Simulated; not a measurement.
# In2Te2Al3Sb3, a composed functional: a self-consistent calculation at fixed positions

Program: an electronic-structure code (development build), plane waves with its own PAW datasets. The cell is a stack of two films. It was generated, and needn't be a real material.

## Input

Lengths are in Å, energies in eV and positions fractional. Keys for the starting density, mixing and convergence are left out.

```yaml
crystal:
  lattice:
    - [4.252346, -0.045267, 0.227276]
    - [2.08697, 3.375851, 0.162006]
    - [0.984605, 0.241957, 18.264369]
  atoms:
    - { symbol: In, position: [0.218678, 0.220748, 0.120617] }
    - { symbol: In, position: [0.527584, 0.568077, 0.300738] }
    - { symbol: Te, position: [0.535717, 0.597046, 0.032209] }
    - { symbol: Te, position: [0.810189, 0.941678, 0.211204] }
    - { symbol: Al, position: [0.782307, 0.691911, 0.443235] }
    - { symbol: Al, position: [0.166001, 0.023369, 0.645025] }
    - { symbol: Al, position: [0.475545, 0.365755, 0.860957] }
    - { symbol: Sb, position: [0.1738, 0.080992, 0.492453] }
    - { symbol: Sb, position: [0.51843, 0.347699, 0.695938] }
    - { symbol: Sb, position: [0.890495, 0.663783, 0.910224] }
kpoints:
  mp_grid: { grid: [5, 5, 1], shift: [0.0, 0.5, 0.5] }
magnetization:
  spin_polarized: false
scf:
  occupations: { method: fermi_dirac }
  lower_state_search: "off"
hamiltonian:
  pseudopotentials: { kind: paw }
  xc: { exchange: r2scan, correlation: pbe }
basis:
  ecutwfc: 500
```

## Result

- Free energy: -46326.5769 eV per cell, -4632.6577 eV per atom (its zero depends on the PAW datasets)
- Energy extrapolated to zero smearing: -46326.5401 eV per cell
- Valence electrons: 112
- k-points at the start of the run: 13
- Spin: not polarised

Electrons near each atom are the smooth valence density's integral over a sphere (radii in Å: In 1.40, Te 1.40, Al 1.40, Sb 1.40). The spheres may overlap, only waves up to 11 Å⁻¹ are summed, and the values aren't ionic charges.

| Atom | Electrons |
|---|---|
| In 1 | 11.57 |
| In 2 | 11.45 |
| Te 3 | 14.31 |
| Te 4 | 14.33 |
| Al 5 | 2.32 |
| Al 6 | 2.23 |
| Al 7 | 2.26 |
| Sb 8 | 13.47 |
| Sb 9 | 13.36 |
| Sb 10 | 13.48 |

Long-wave Fourier components of the smooth valence density, as its integral over the cell times exp(-iG·r), in electrons:

| h k l | d, Å | Re | Im |
|---|---|---|---|
| 0 0 1 | 18.180 | 14.7 | -14.7 |
| 0 0 2 | 9.090 | 1.38 | -10.9 |
| 0 0 3 | 6.060 | -0.14 | 4.47 |
| 0 0 4 | 4.545 | 12.6 | 14.9 |
| 0 0 5 | 3.636 | -29.8 | -10.7 |
| 1 0 0 | 3.633 | -11.3 | 4.00 |
| 1 0 1 | 3.616 | 0.73 | 11.1 |
| 1 1 1 | 3.559 | -17.4 | 5.02 |
| 1 1 0 | 3.554 | 3.33 | -4.68 |
| 1 0 -1 | 3.511 | -2.80 | 12.4 |
| 1 0 2 | 3.466 | 0.79 | -6.23 |
| 1 1 2 | 3.435 | -6.77 | -30.9 |
| 1 1 -1 | 3.421 | -2.66 | 6.09 |
| 0 1 0 | 3.397 | -7.05 | 0.54 |

This state isn't known to be the ground state.
